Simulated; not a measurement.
# Tl4W2, a composed functional: a self-consistent calculation at fixed positions

Program: an electronic-structure code (development build), plane waves with its own PAW datasets. The cell is a known structure type with other elements put in, at an estimated volume. It was generated, and needn't be a real material.

## Input

Lengths are in Å, energies in eV and positions fractional. Keys for the starting density, mixing and convergence are left out.

```yaml
crystal:
  lattice:
    - [0.0, 3.608974, 0.0]
    - [4.841584, -1.804487, 0.0]
    - [-0.670599, 1.804487, -7.412283]
  atoms:
    - { symbol: Tl, position: [0.138, 0.2519, 0.9759] }
    - { symbol: Tl, position: [0.862, 0.7481, 0.0241] }
    - { symbol: Tl, position: [0.5988, 0.8008, 0.6032] }
    - { symbol: Tl, position: [0.4012, 0.1992, 0.3968] }
    - { symbol: W, position: [0.8418, 0.3901, 0.7065] }
    - { symbol: W, position: [0.1582, 0.6099, 0.2935] }
kpoints:
  mp_grid: { grid: [4, 2, 2], shift: [0, 0, 0] }
magnetization:
  spin_polarized: false
scf:
  occupations: { method: fermi_dirac }
hamiltonian:
  pseudopotentials: { kind: paw }
  xc:
    exchange: pbe
    correlation: pbe
    exx: { coeff: 0.329, omega: 0.113 }
basis:
  ecutwfc: 420
```

## Result

The hybrid ran on the mesh above. Its free energy and density were then corrected to a 5×4×3 mesh, by adding the change that a PBE run showed between the two meshes.

- Free energy: -66557.5337 eV per cell, -11092.9223 eV per atom (its zero depends on the PAW datasets)
- Valence electrons: 80
- k-points at the start of the run: 12
- Spin: not polarised

Electrons near each atom are the smooth valence density's integral over a sphere (radii in Å: Tl 1.40, W 1.40). The spheres may overlap, only waves up to 11 Å⁻¹ are summed, and the values aren't ionic charges.

| Atom | Electrons |
|---|---|
| Tl 1 | 11.62 |
| Tl 2 | 11.62 |
| Tl 3 | 11.48 |
| Tl 4 | 11.48 |
| W 5 | 12.23 |
| W 6 | 12.23 |

Long-wave Fourier components of the smooth valence density, as its integral over the cell times exp(-iG·r), in electrons:

| h k l | d, Å | Re | Im |
|---|---|---|---|
| 0 0 1 | 7.412 | -2.34 | 0.00 |
| 0 1 0 | 4.822 | -10.4 | 0.00 |
| 0 1 -1 | 4.219 | -5.00 | 0.00 |
| 0 1 1 | 3.885 | 3.29 | 0.00 |
| 0 0 2 | 3.706 | 5.15 | 0.00 |
| 1 0 0 | 3.318 | 6.32 | 0.00 |
| 1 -1 1 | 3.318 | 6.28 | 0.00 |
| 1 0 1 | 3.273 | 0.66 | 0.00 |
| 1 -1 0 | 3.273 | 0.68 | 0.00 |
| 0 1 -2 | 3.075 | -1.36 | 0.00 |
| 1 0 -1 | 2.832 | 28.6 | 0.00 |
| 1 -1 2 | 2.832 | 28.6 | 0.00 |
| 0 1 2 | 2.818 | 20.8 | 0.00 |
| 1 0 2 | 2.750 | 14.4 | 0.00 |

This state isn't known to be the ground state.
